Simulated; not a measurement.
# SnSb2, a composed functional: a self-consistent calculation at fixed positions

Program: an electronic-structure code (development build), plane waves with its own PAW datasets. The cell is a crystal's, with a point defect. It was generated, and needn't be a real material.

## Input

Lengths are in Å, energies in eV and positions fractional. Keys for the starting density, mixing and convergence are left out.

```yaml
crystal:
  lattice:
    - [-3.107565, 6.104774, 3.001205]
    - [3.048755, -0.001103, 2.944601]
    - [3.058496, 3.033274, -0.010843]
  atoms:
    - { symbol: Sn, position: [0.99553, 0.899781, 0.008346] }
    - { symbol: Sb, position: [0.293934, 0.793075, 0.481736] }
    - { symbol: Sb, position: [0.761643, 0.16124, 0.617388] }
kpoints:
  mp_grid: { grid: [3, 5, 5], shift: [0.0, 0.0, 0.5] }
magnetization:
  spin_polarized: false
scf:
  occupations: { method: cold, width: 0.0713 }
  lower_state_search: "off"
hamiltonian:
  pseudopotentials: { kind: paw }
  xc: { exchange: r2scan, correlation: pbe }
basis:
  ecutwfc: 500
```

## Result

- Free energy: -19033.6896 eV per cell, -6344.5632 eV per atom (its zero depends on the PAW datasets)
- Energy extrapolated to zero smearing: -19033.6894 eV per cell
- Valence electrons: 44
- k-points at the start of the run: 38
- Spin: not polarised

Electrons near each atom are the smooth valence density's integral over a sphere (radii in Å: Sn 1.40, Sb 1.40). The spheres may overlap, only waves up to 11 Å⁻¹ are summed, and the values aren't ionic charges.

| Atom | Electrons |
|---|---|
| Sn 1 | 12.18 |
| Sb 2 | 12.83 |
| Sb 3 | 13.01 |

Long-wave Fourier components of the smooth valence density, as its integral over the cell times exp(-iG·r), in electrons:

| h k l | d, Å | Re | Im |
|---|---|---|---|
| 1 0 0 | 7.043 | 9.70 | 0.83 |
| 0 1 1 | 3.668 | 8.16 | 5.18 |
| 1 0 1 | 3.656 | 3.62 | 2.77 |
| 0 1 0 | 3.578 | 15.5 | 6.60 |
| 2 0 0 | 3.521 | -9.13 | 7.15 |
| 0 0 1 | 3.493 | -8.08 | 5.06 |
| 1 -1 0 | 3.477 | -10.3 | 0.70 |
| 1 1 1 | 3.476 | -11.0 | 11.8 |
| 1 -1 -1 | 3.068 | 24.9 | -4.45 |
| 2 0 1 | 3.043 | 22.0 | -10.7 |
| 1 1 0 | 2.964 | 21.5 | 4.48 |
| 2 -1 0 | 2.799 | 3.25 | -2.50 |
| 1 0 -1 | 2.780 | 15.8 | 1.70 |
| 2 1 1 | 2.758 | 8.69 | 2.96 |

This state isn't known to be the ground state.
